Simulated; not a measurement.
# Na5ReO6, a composed functional: a self-consistent calculation at fixed positions

Program: an electronic-structure code (development build), plane waves with its own PAW datasets. The cell is a slab in vacuum. It was generated, and needn't be a real material.

## Input

Lengths are in Å, energies in eV and positions fractional. Keys for the starting density, mixing and convergence are left out.

```yaml
crystal:
  lattice:
    - [5.628524, 0.0, 0.0]
    - [2.243571, -5.268179, 0.0]
    - [0.0, 0.0, 20.21011906]
  atoms:
    - { symbol: Na, position: [0.987964, 0.552951, 0.4935535] }
    - { symbol: Na, position: [0.968169, 0.055675, 0.56486388] }
    - { symbol: Na, position: [0.459682, 0.545817, 0.56093105] }
    - { symbol: Na, position: [0.473329, 0.056559, 0.49307068] }
    - { symbol: Na, position: [0.494906, 0.565363, 0.42058139] }
    - { symbol: Re, position: [0.01062, 0.064691, 0.42165327] }
    - { symbol: O, position: [0.165526, 0.340878, 0.57836704] }
    - { symbol: O, position: [0.744179, 0.758192, 0.57941861] }
    - { symbol: O, position: [0.755421, 0.276632, 0.48012689] }
    - { symbol: O, position: [0.204927, 0.856123, 0.48361987] }
    - { symbol: O, position: [0.796705, 0.858415, 0.42306578] }
    - { symbol: O, position: [0.209768, 0.261848, 0.42174936] }
kpoints:
  mp_grid: { grid: [4, 4, 1], shift: [0.5, 0.0, 0.0] }
magnetization:
  spin_polarized: false
scf:
  occupations: { method: fermi_dirac }
  lower_state_search: "off"
hamiltonian:
  pseudopotentials: { kind: paw }
  xc: { exchange: { b88: 0.73, rpw86: 0.27 }, correlation: pbe }
efield:
  axis: 3
  dipole_correction: true
basis:
  ecutwfc: 420
```

## Result

- Free energy: -21781.9979 eV per cell, -1815.1665 eV per atom (its zero depends on the PAW datasets)
- Energy extrapolated to zero smearing: -21781.8598 eV per cell
- Valence electrons: 96
- k-points at the start of the run: 8
- Spin: not polarised

Electrons near each atom are the smooth valence density's integral over a sphere (radii in Å: Na 1.40, Re 1.40, O 0.95). The spheres may overlap, only waves up to 11 Å⁻¹ are summed, and the values aren't ionic charges.

| Atom | Electrons |
|---|---|
| Na 1 | 8.77 |
| Na 2 | 8.52 |
| Na 3 | 8.33 |
| Na 4 | 8.68 |
| Na 5 | 8.45 |
| Re 6 | 14.42 |
| O 7 | 5.40 |
| O 8 | 5.37 |
| O 9 | 5.72 |
| O 10 | 5.81 |
| O 11 | 5.59 |
| O 12 | 5.66 |

Long-wave Fourier components of the smooth valence density, as its integral over the cell times exp(-iG·r), in electrons:

| h k l | d, Å | Re | Im |
|---|---|---|---|
| 0 0 1 | 20.210 | -88.0 | -6.29 |
| 0 0 2 | 10.105 | 66.3 | 10.5 |
| 0 0 3 | 6.737 | -37.4 | -11.5 |
| 0 1 0 | 5.268 | 6.38 | -3.61 |
| 1 0 0 | 5.178 | 11.6 | -1.16 |
| 0 1 1 | 5.098 | -7.46 | -1.38 |
| 0 1 -1 | 5.098 | -3.96 | 7.93 |
| 0 0 4 | 5.053 | 9.04 | 9.73 |
| 1 0 1 | 5.016 | -10.9 | -0.82 |
| 1 0 -1 | 5.016 | -9.52 | 3.01 |
| 1 1 0 | 4.735 | 7.75 | -5.09 |
| 0 1 2 | 4.671 | 6.98 | 5.48 |
| 0 1 -2 | 4.671 | 1.06 | -10.3 |
| 1 1 1 | 4.610 | -8.64 | 0.37 |

This state isn't known to be the ground state.
